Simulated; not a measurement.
# Cu2CdClTe4, PBE +U with spin-orbit coupling: a self-consistent calculation at fixed positions

Program: an electronic-structure code (development build), plane waves with its own PAW datasets. The cell is a known structure type with other elements put in, at an estimated volume. It was generated, and needn't be a real material.

## Input

Lengths are in Å, energies in eV and positions fractional. Keys for the starting density, mixing and convergence are left out.

```yaml
crystal:
  lattice:
    - [-4.019816, 4.019816, 3.394005]
    - [4.019816, -4.019816, 3.394005]
    - [4.019816, 4.019816, -3.394005]
  atoms:
    - { symbol: Cu, position: [0.5, 0.0, 0.5], spin: 1, spin_axis: [0.60713, 0.60713, -0.51262] }
    - { symbol: Cu, position: [0.0, 0.5, 0.5], spin: 1, spin_axis: [0.60713, 0.60713, -0.51262] }
    - { symbol: Cd, position: [0.5, 0.5, 0.0] }
    - { symbol: Cl, position: [0.0, 0.0, 0.0] }
    - { symbol: Te, position: [0.94972, 0.94972, 0.34988] }
    - { symbol: Te, position: [0.05028, 0.40016, 0.0] }
    - { symbol: Te, position: [0.59984, 0.59984, 0.65012] }
    - { symbol: Te, position: [0.40016, 0.05028, 0.0] }
kpoints:
  mp_grid: { grid: [4, 4, 3], shift: [0.5, 0.5, 0.0] }
magnetization:
  noncollinear: true
  spin_orbit: true
scf:
  occupations: { method: gaussian, width: 0.0108 }
hamiltonian:
  pseudopotentials: { kind: paw_fr }
  xc: pbe
  hubbard:
    projectors: all-electron-ortho-atomic
    sites: [{ species: Cu, l: d, u: 4.51, j: 0.74 }]
basis:
  ecutwfc: 420
```

## Result

- Free energy: -50512.5224 eV per cell, -6314.0653 eV per atom (its zero depends on the PAW datasets)
- Energy extrapolated to zero smearing: -50512.5224 eV per cell
- Valence electrons: 129
- k-points at the start of the run: 26
- Spin: spinor wavefunctions, with every site's spin moment under 0.01 μB

Electrons near each atom are the smooth valence density's integral over a sphere (radii in Å: Cu 1.40, Cd 1.40, Cl 1.28, Te 1.40). The spheres may overlap, only waves up to 11 Å⁻¹ are summed, and the values aren't ionic charges.

| Atom | Electrons |
|---|---|
| Cu 1 | 17.90 |
| Cu 2 | 17.90 |
| Cd 3 | 18.87 |
| Cl 4 | 6.37 |
| Te 5 | 14.01 |
| Te 6 | 14.01 |
| Te 7 | 14.01 |
| Te 8 | 14.01 |

Eigenvalues of the Hubbard occupation matrices (spin and orbital together):

- Cu 1 3d: 0.99 0.99 0.99 0.99 0.99 0.99 1.00 1.00 1.00 1.00
- Cu 2 3d: 0.99 0.99 0.99 0.99 0.99 0.99 1.00 1.00 1.00 1.00

Long-wave Fourier components of the smooth valence density, as its integral over the cell times exp(-iG·r), in electrons:

| h k l | d, Å | Re | Im |
|---|---|---|---|
| 0 0 1 | 5.685 | -0.63 | 0.00 |
| 1 -1 0 | 5.685 | -0.65 | 0.00 |
| 0 1 0 | 5.187 | -8.16 | 0.00 |
| 0 1 -1 | 5.187 | -8.16 | 0.00 |
| 1 0 0 | 5.187 | -8.16 | 0.00 |
| 1 0 -1 | 5.187 | -8.16 | 0.00 |
| 1 -1 1 | 4.020 | 25.6 | 0.00 |
| 1 -1 -1 | 4.020 | 25.6 | 0.00 |
| 1 1 -1 | 3.394 | 9.63 | 0.01 |
| 0 1 1 | 3.177 | -12.0 | -28.0 |
| 0 1 -2 | 3.177 | -11.9 | -28.0 |
| 1 0 1 | 3.177 | -12.0 | -28.0 |
| 1 0 -2 | 3.177 | -11.9 | -28.0 |
| 1 -2 0 | 3.177 | -12.0 | -28.0 |

This state isn't known to be the ground state.
